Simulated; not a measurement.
# Ti4O6, a composed functional: a self-consistent calculation at fixed positions

Program: an electronic-structure code (development build), plane waves with its own PAW datasets. The cell is strained, with displaced atoms. It was generated, and needn't be a real material.

## Input

Lengths are in Å, energies in eV and positions fractional. Keys for the starting density, mixing and convergence are left out.

```yaml
crystal:
  lattice:
    - [5.57721398, -0.05958746, 0.02875254]
    - [3.00155799, 4.54410803, 0.01565792]
    - [3.05630913, 1.58583623, 4.46024507]
  atoms:
    - { symbol: Ti, position: [0.09724149, 0.1096764, 0.09934673], spin: 1.0 }
    - { symbol: Ti, position: [0.39399198, 0.39590236, 0.402695], spin: 1.0 }
    - { symbol: Ti, position: [0.89972764, 0.9047564, 0.8951209], spin: 1.0 }
    - { symbol: Ti, position: [0.60149777, 0.6008677, 0.59398791], spin: 1.0 }
    - { symbol: O, position: [0.69794239, 0.79700269, 0.24694338] }
    - { symbol: O, position: [0.25486595, 0.69428994, 0.79797347] }
    - { symbol: O, position: [0.80085997, 0.25258175, 0.69834003] }
    - { symbol: O, position: [0.29206728, 0.20788467, 0.75169859] }
    - { symbol: O, position: [0.74996288, 0.3042198, 0.19246639] }
    - { symbol: O, position: [0.20414061, 0.74796054, 0.30411696] }
kpoints:
  mp_grid: { grid: [4, 4, 4], shift: [0.0, 0.0, 0.5] }
magnetization:
  spin_polarized: true
scf:
  occupations: { method: fermi_dirac }
hamiltonian:
  pseudopotentials: { kind: paw }
  xc: { exchange: r2scan, correlation: pbe }
basis:
  ecutwfc: 500
```

## Result

- Free energy: -13422.7462 eV per cell, -1342.2746 eV per atom (its zero depends on the PAW datasets)
- Energy extrapolated to zero smearing: -13422.7378 eV per cell
- Valence electrons: 84
- k-points at the start of the run: 32
- Spin: collinear
- Total spin moment of the cell: about 0.0 μB

Electrons near each atom are the smooth valence density's integral over a sphere (radii in Å: Ti 1.40, O 0.95). The spheres may overlap, only waves up to 11 Å⁻¹ are summed, and the values aren't ionic charges. The spin moments are the program's own, from other spheres that don't overlap.

| Atom | Electrons | Spin moment, μB |
|---|---|---|
| Ti 1 | 14.71 | -0.12 |
| Ti 2 | 14.75 | 0.12 |
| Ti 3 | 14.65 | 0.12 |
| Ti 4 | 14.95 | -0.12 |
| O 5 | 6.22 | 0.00 |
| O 6 | 6.24 | 0.00 |
| O 7 | 6.34 | 0.00 |
| O 8 | 6.26 | 0.00 |
| O 9 | 6.26 | 0.00 |
| O 10 | 6.26 | 0.00 |

Long-wave Fourier components of the smooth valence density, as its integral over the cell times exp(-iG·r), in electrons:

| h k l | d, Å | Re | Im |
|---|---|---|---|
| 1 1 1 | 4.622 | -0.62 | 0.31 |
| 0 0 1 | 4.444 | -0.28 | 0.21 |
| 1 0 0 | 4.379 | 0.26 | -0.22 |
| 0 1 0 | 4.300 | -0.84 | -0.84 |
| 1 0 1 | 3.888 | 20.0 | 0.99 |
| 1 1 0 | 3.817 | 19.1 | -0.51 |
| 0 1 1 | 3.810 | 19.7 | -0.57 |
| 1 1 2 | 2.814 | -30.1 | -0.41 |
| 2 1 1 | 2.784 | -30.2 | -0.51 |
| 1 2 1 | 2.715 | -29.8 | -0.26 |
| 1 0 -1 | 2.678 | 17.6 | 0.04 |
| 0 1 -1 | 2.667 | 17.4 | -0.90 |
| 1 -1 0 | 2.636 | 17.7 | 1.38 |
| 2 1 2 | 2.412 | 0.38 | 0.54 |

This state isn't known to be the ground state.
